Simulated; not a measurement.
# LaSn3, PBE0: a self-consistent calculation at fixed positions

Program: an electronic-structure code (development build), plane waves with its own PAW datasets. The cell is a known structure type with other elements put in, at an estimated volume. It was generated, and needn't be a real material.

## Input

Lengths are in Å, energies in eV and positions fractional. Keys for the starting density, mixing and convergence are left out.

```yaml
crystal:
  lattice:
    - [4.830788, 0.0, 0.0]
    - [0.0, 4.830788, 0.0]
    - [0.0, 0.0, 4.830788]
  atoms:
    - { symbol: La, position: [0.0, 0.0, 0.0] }
    - { symbol: Sn, position: [0.0, 0.5, 0.5] }
    - { symbol: Sn, position: [0.5, 0.0, 0.5] }
    - { symbol: Sn, position: [0.5, 0.5, 0.0] }
kpoints:
  mp_grid: { grid: [2, 2, 2], shift: [0, 0, 0] }
magnetization:
  spin_polarized: false
scf:
  occupations: { method: fermi_dirac }
hamiltonian:
  pseudopotentials: { kind: paw }
  xc: pbe0
basis:
  ecutwfc: 420
```

## Result

The hybrid ran on the mesh above. Its free energy and density were then corrected to a 4×4×4 mesh, by adding the change that a PBE run showed between the two meshes.

- Free energy: -24338.3992 eV per cell, -6084.5998 eV per atom (its zero depends on the PAW datasets)
- Valence electrons: 53
- k-points at the start of the run: 4
- Spin: not polarised

Electrons near each atom are the smooth valence density's integral over a sphere (radii in Å: La 1.40, Sn 1.40). The spheres may overlap, only waves up to 11 Å⁻¹ are summed, and the values aren't ionic charges.

| Atom | Electrons |
|---|---|
| La 1 | 8.15 |
| Sn 2 | 12.16 |
| Sn 3 | 12.16 |
| Sn 4 | 12.16 |

Long-wave Fourier components of the smooth valence density, as its integral over the cell times exp(-iG·r), in electrons:

| h k l | d, Å | Re | Im |
|---|---|---|---|
| 0 0 1 | 4.831 | -3.96 | 0.00 |
| 0 1 0 | 4.831 | -3.96 | 0.00 |
| 1 0 0 | 4.831 | -3.96 | 0.00 |
| 0 1 1 | 3.416 | -4.29 | 0.00 |
| 0 1 -1 | 3.416 | -4.29 | 0.00 |
| 1 0 1 | 3.416 | -4.29 | 0.00 |
| 1 0 -1 | 3.416 | -4.29 | 0.00 |
| 1 1 0 | 3.416 | -4.29 | 0.00 |
| 1 -1 0 | 3.416 | -4.29 | 0.00 |
| 1 1 1 | 2.789 | 26.2 | 0.00 |
| 1 1 -1 | 2.789 | 26.2 | 0.00 |
| 1 -1 1 | 2.789 | 26.2 | 0.00 |
| 1 -1 -1 | 2.789 | 26.2 | 0.00 |
| 0 0 2 | 2.415 | 22.1 | 0.00 |

This state isn't known to be the ground state.
